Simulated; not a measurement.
# Cs2Cl2O4, r2SCAN: a self-consistent calculation at fixed positions

Program: an electronic-structure code (development build), plane waves with its own PAW datasets. The cell is a known structure type with other elements put in, then strained and with its atoms displaced. It was generated, and needn't be a real material.

## Input

Lengths are in Å, energies in eV and positions fractional. Keys for the starting density, mixing and convergence are left out.

```yaml
crystal:
  lattice:
    - [3.211302, 3.282273, -0.094635]
    - [3.213472, -3.284363, 0.075086]
    - [0.023465, 0.196209, -7.707104]
  atoms:
    - { symbol: Cs, position: [0.954699, 0.039193, 0.00573] }
    - { symbol: Cs, position: [0.993435, 0.007763, 0.50049] }
    - { symbol: Cl, position: [0.481328, 0.529361, 0.735219] }
    - { symbol: Cl, position: [0.503933, 0.449622, 0.248526] }
    - { symbol: O, position: [0.154133, 0.456364, 0.735506] }
    - { symbol: O, position: [0.897445, 0.53827, 0.240301] }
    - { symbol: O, position: [0.485519, 0.125278, 0.238518] }
    - { symbol: O, position: [0.547815, 0.892802, 0.743471] }
kpoints:
  mp_grid: { grid: [4, 4, 3], shift: [0.0, 0.0, 0.0] }
magnetization:
  spin_polarized: false
scf:
  occupations: { method: fermi_dirac, width: 0.0246 }
  lower_state_search: "off"
hamiltonian:
  pseudopotentials: { kind: paw }
  xc: r2scan
basis:
  ecutwfc: 500
```

## Result

- Free energy: -15807.6713 eV per cell, -1975.9589 eV per atom (its zero depends on the PAW datasets)
- Energy extrapolated to zero smearing: -15807.6713 eV per cell
- Valence electrons: 56
- k-points at the start of the run: 26
- Spin: not polarised

Electrons near each atom are the smooth valence density's integral over a sphere (radii in Å: Cs 1.40, Cl 1.28, O 0.95). The spheres may overlap, only waves up to 11 Å⁻¹ are summed, and the values aren't ionic charges.

| Atom | Electrons |
|---|---|
| Cs 1 | 6.74 |
| Cs 2 | 6.73 |
| Cl 3 | 7.19 |
| Cl 4 | 7.11 |
| O 5 | 5.83 |
| O 6 | 5.53 |
| O 7 | 5.90 |
| O 8 | 5.65 |

Long-wave Fourier components of the smooth valence density, as its integral over the cell times exp(-iG·r), in electrons:

| h k l | d, Å | Re | Im |
|---|---|---|---|
| 0 0 1 | 7.699 | -0.50 | -0.26 |
| 0 1 0 | 4.592 | -1.26 | -2.78 |
| 1 0 0 | 4.588 | -2.25 | 1.27 |
| 1 0 1 | 4.013 | 5.98 | 0.46 |
| 0 1 -1 | 4.000 | 6.87 | -1.43 |
| 0 1 1 | 3.890 | -5.82 | -0.92 |
| 1 0 -1 | 3.873 | -5.86 | 2.77 |
| 0 0 2 | 3.850 | -19.4 | -3.86 |
| 1 -1 0 | 3.280 | 3.50 | 3.01 |
| 1 1 0 | 3.212 | -2.01 | 3.25 |
| 1 -1 1 | 3.075 | -17.7 | 1.89 |
| 1 0 2 | 3.009 | 14.5 | 1.81 |
| 0 1 -2 | 2.997 | 14.2 | -0.95 |
| 1 1 1 | 2.971 | 0.75 | 0.00 |

This state isn't known to be the ground state.
